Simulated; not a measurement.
# F2Sr2Se2Cu2, PBE: a self-consistent calculation at fixed positions

Program: an electronic-structure code (development build), plane waves with its own PAW datasets. The cell matches entry 1528748 of the Crystallography Open Database, at 1.025 times its volume per atom.

## Input

Lengths are in Å, energies in eV and positions fractional. Keys for the starting density, mixing and convergence are left out.

```yaml
crystal:
  lattice:
    - [4.09601371, 0.0, 0.0]
    - [0.0, 4.09601371, 0.0]
    - [0.0, 0.0, 8.91384524]
  atoms:
    - { symbol: F, position: [0.25, 0.75, 0.5] }
    - { symbol: F, position: [0.75, 0.25, 0.5] }
    - { symbol: Sr, position: [0.25, 0.25, 0.1601] }
    - { symbol: Sr, position: [0.75, 0.75, 0.8399] }
    - { symbol: Se, position: [0.25, 0.25, 0.6708] }
    - { symbol: Se, position: [0.75, 0.75, 0.3292] }
    - { symbol: Cu, position: [0.25, 0.75, 0.0], spin: 1.0 }
    - { symbol: Cu, position: [0.75, 0.25, 0.0], spin: -1.0 }
kpoints:
  mp_grid: { grid: [5, 5, 2], shift: [0.0, 0.0, 0.5] }
magnetization:
  spin_polarized: true
scf:
  occupations: { method: cold, width: 0.0155 }
hamiltonian:
  pseudopotentials: { kind: paw }
  xc: pbe
basis:
  ecutwfc: 420
```

## Result

- Free energy: -32886.5170 eV per cell, -4110.8146 eV per atom (its zero depends on the PAW datasets)
- Energy extrapolated to zero smearing: -32886.5169 eV per cell
- Valence electrons: 104
- k-points at the start of the run: 6
- Spin: collinear
- Total spin moment of the cell: about -2.3 μB

Electrons near each atom are the smooth valence density's integral over a sphere (radii in Å: F 0.96, Sr 1.40, Se 1.40, Cu 1.40). The spheres may overlap, only waves up to 11 Å⁻¹ are summed, and the values aren't ionic charges. The spin moments are the program's own, from other spheres that don't overlap.

| Atom | Electrons | Spin moment, μB |
|---|---|---|
| F 1 | 6.56 | -0.26 |
| F 2 | 6.56 | -0.26 |
| Sr 3 | 8.43 | -0.03 |
| Sr 4 | 8.43 | -0.03 |
| Se 5 | 14.62 | -0.46 |
| Se 6 | 14.62 | -0.46 |
| Cu 7 | 18.71 | -0.07 |
| Cu 8 | 18.71 | -0.07 |

Long-wave Fourier components of the smooth valence density, as its integral over the cell times exp(-iG·r), in electrons:

| h k l | d, Å | Re | Im |
|---|---|---|---|
| 0 0 1 | 8.914 | 18.1 | 0.00 |
| 0 0 2 | 4.457 | 25.9 | 0.00 |
| 0 1 1 | 3.722 | 11.7 | 0.00 |
| 0 1 -1 | 3.722 | -11.7 | 0.00 |
| 1 0 1 | 3.722 | 11.7 | 0.00 |
| 1 0 -1 | 3.722 | -11.7 | 0.00 |
| 0 1 2 | 3.016 | -26.5 | 0.00 |
| 0 1 -2 | 3.016 | 26.5 | 0.00 |
| 1 0 2 | 3.016 | -26.5 | 0.00 |
| 1 0 -2 | 3.016 | 26.5 | 0.00 |
| 0 0 3 | 2.971 | 30.4 | 0.00 |
| 1 1 0 | 2.896 | 9.50 | 0.00 |
| 1 -1 0 | 2.896 | -9.50 | 0.00 |
| 1 1 1 | 2.755 | 22.7 | 0.00 |

This state isn't known to be the ground state.
